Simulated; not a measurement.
# Ag3Pt6Te2Cu, a composed functional: a self-consistent calculation at fixed positions

Program: an electronic-structure code (development build), plane waves with its own PAW datasets. The cell is a stack of two films. It was generated, and needn't be a real material.

## Input

Lengths are in Å, energies in eV and positions fractional. Keys for the starting density, mixing and convergence are left out.

```yaml
crystal:
  lattice:
    - [3.903443, 0.028736, -0.018219]
    - [-0.025374, -3.426646, 0.023957]
    - [-0.069707, -0.103801, 15.396466]
  atoms:
    - { symbol: Ag, position: [0.040137, 0.548167, 0.06658] }
    - { symbol: Ag, position: [0.043308, 0.533541, 0.351317] }
    - { symbol: Pt, position: [0.023978, 0.049102, 0.207235] }
    - { symbol: Pt, position: [0.041218, 0.069714, 0.489011] }
    - { symbol: Pt, position: [0.527084, 0.083515, 0.070572] }
    - { symbol: Pt, position: [0.547424, 0.06205, 0.348333] }
    - { symbol: Pt, position: [0.545863, 0.547352, 0.211639] }
    - { symbol: Pt, position: [0.55799, 0.538547, 0.48645] }
    - { symbol: Te, position: [0.657749, 0.012683, 0.619812] }
    - { symbol: Cu, position: [0.176011, 0.000211, 0.929663] }
    - { symbol: Ag, position: [0.684448, 0.514055, 0.900193] }
    - { symbol: Te, position: [0.191468, 0.532135, 0.802824] }
kpoints:
  mp_grid: { grid: [5, 5, 2], shift: [0.5, 0.0, 0.5] }
magnetization:
  spin_polarized: false
scf:
  occupations: { method: fermi_dirac, width: 0.0289 }
  lower_state_search: "off"
hamiltonian:
  pseudopotentials: { kind: paw }
  xc: { exchange: r2scan, correlation: pbe }
basis:
  ecutwfc: 500
```

## Result

- Free energy: -118636.7726 eV per cell, -9886.3977 eV per atom (its zero depends on the PAW datasets)
- Energy extrapolated to zero smearing: -118636.7603 eV per cell
- Valence electrons: 216
- k-points at the start of the run: 25
- Spin: not polarised

Electrons near each atom are the smooth valence density's integral over a sphere (radii in Å: Ag 1.40, Pt 1.40, Te 1.40, Cu 1.40). The spheres may overlap, only waves up to 11 Å⁻¹ are summed, and the values aren't ionic charges.

| Atom | Electrons |
|---|---|
| Ag 1 | 18.46 |
| Ag 2 | 18.57 |
| Pt 3 | 17.25 |
| Pt 4 | 17.33 |
| Pt 5 | 17.17 |
| Pt 6 | 17.24 |
| Pt 7 | 17.28 |
| Pt 8 | 17.35 |
| Te 9 | 14.11 |
| Cu 10 | 18.74 |
| Ag 11 | 18.47 |
| Te 12 | 14.34 |

Long-wave Fourier components of the smooth valence density, as its integral over the cell times exp(-iG·r), in electrons:

| h k l | d, Å | Re | Im |
|---|---|---|---|
| 0 0 1 | 15.395 | 11.2 | -37.0 |
| 0 0 2 | 7.697 | 22.0 | 20.8 |
| 0 0 3 | 5.132 | -14.9 | 10.1 |
| 1 0 0 | 3.903 | 2.86 | -0.48 |
| 0 0 4 | 3.849 | -11.2 | -1.68 |
| 1 0 -1 | 3.792 | 4.47 | -12.2 |
| 1 0 1 | 3.775 | 10.7 | -16.6 |
| 1 0 -2 | 3.494 | -11.9 | -6.10 |
| 1 0 2 | 3.469 | 14.0 | 10.2 |
| 0 1 0 | 3.426 | -3.90 | -3.62 |
| 0 1 1 | 3.354 | -12.4 | 2.45 |
| 0 1 -1 | 3.335 | -3.07 | 4.52 |
| 0 1 2 | 3.146 | 8.20 | -21.7 |
| 1 0 -3 | 3.120 | 10.0 | 9.92 |

This state isn't known to be the ground state.
